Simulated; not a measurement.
# Bi2Cd2Ga2S4, LDA: a self-consistent calculation at fixed positions

Program: an electronic-structure code (development build), plane waves with its own PAW datasets. The cell is a known structure type with other elements put in, at an estimated volume. It was generated, and needn't be a real material.

## Input

Lengths are in Å, energies in eV and positions fractional. Keys for the starting density, mixing and convergence are left out.

```yaml
crystal:
  lattice:
    - [0.0, 3.812034, 0.0]
    - [6.210469, -1.906017, 0.0]
    - [0.14236, 0.0, -9.268008]
  atoms:
    - { symbol: Bi, position: [0.28679, 0.57358, 0.31286] }
    - { symbol: Bi, position: [0.71321, 0.42642, 0.68714] }
    - { symbol: Cd, position: [0.0, 0.0, 0.5] }
    - { symbol: Cd, position: [0.0, 0.0, 0.0] }
    - { symbol: Ga, position: [0.36088, 0.72176, 0.9234] }
    - { symbol: Ga, position: [0.63912, 0.27824, 0.0766] }
    - { symbol: S, position: [0.92128, 0.84256, 0.25835] }
    - { symbol: S, position: [0.07872, 0.15744, 0.74165] }
    - { symbol: S, position: [0.35803, 0.71606, 0.55798] }
    - { symbol: S, position: [0.64197, 0.28394, 0.44202] }
kpoints:
  mp_grid: { grid: [5, 3, 2], shift: [0.5, 0.0, 0.5] }
magnetization:
  spin_polarized: false
scf:
  occupations: { method: methfessel_paxton, width: 0.0142 }
  lower_state_search: "off"
hamiltonian:
  pseudopotentials: { kind: paw }
  xc: lda
basis:
  ecutwfc: 420
```

## Result

- Free energy: -51299.5941 eV per cell, -5129.9594 eV per atom (its zero depends on the PAW datasets)
- Energy extrapolated to zero smearing: -51299.5940 eV per cell
- Valence electrons: 120
- k-points at the start of the run: 15
- Spin: not polarised

Electrons near each atom are the smooth valence density's integral over a sphere (radii in Å: Bi 1.40, Cd 1.40, Ga 1.40, S 1.32). The spheres may overlap, only waves up to 11 Å⁻¹ are summed, and the values aren't ionic charges.

| Atom | Electrons |
|---|---|
| Bi 1 | 12.88 |
| Bi 2 | 12.88 |
| Cd 3 | 18.94 |
| Cd 4 | 18.97 |
| Ga 5 | 11.76 |
| Ga 6 | 11.76 |
| S 7 | 5.43 |
| S 8 | 5.43 |
| S 9 | 5.42 |
| S 10 | 5.42 |

Long-wave Fourier components of the smooth valence density, as its integral over the cell times exp(-iG·r), in electrons:

| h k l | d, Å | Re | Im |
|---|---|---|---|
| 0 0 1 | 9.268 | 0.48 | 0.00 |
| 0 1 0 | 6.210 | 12.7 | 0.00 |
| 0 1 1 | 5.196 | 9.87 | 0.00 |
| 0 1 -1 | 5.123 | 2.33 | 0.00 |
| 0 0 2 | 4.634 | 28.1 | 0.00 |
| 0 1 2 | 3.741 | 17.3 | 0.00 |
| 0 1 -2 | 3.687 | 53.6 | 0.00 |
| 1 0 0 | 3.644 | 14.8 | 0.00 |
| 1 -1 0 | 3.644 | 14.8 | 0.00 |
| 1 0 1 | 3.397 | -10.3 | 0.00 |
| 1 -1 -1 | 3.397 | -10.3 | 0.00 |
| 1 0 -1 | 3.386 | -1.67 | 0.00 |
| 1 -1 1 | 3.386 | -1.66 | 0.00 |
| 0 2 0 | 3.105 | 12.9 | 0.00 |

This state isn't known to be the ground state.
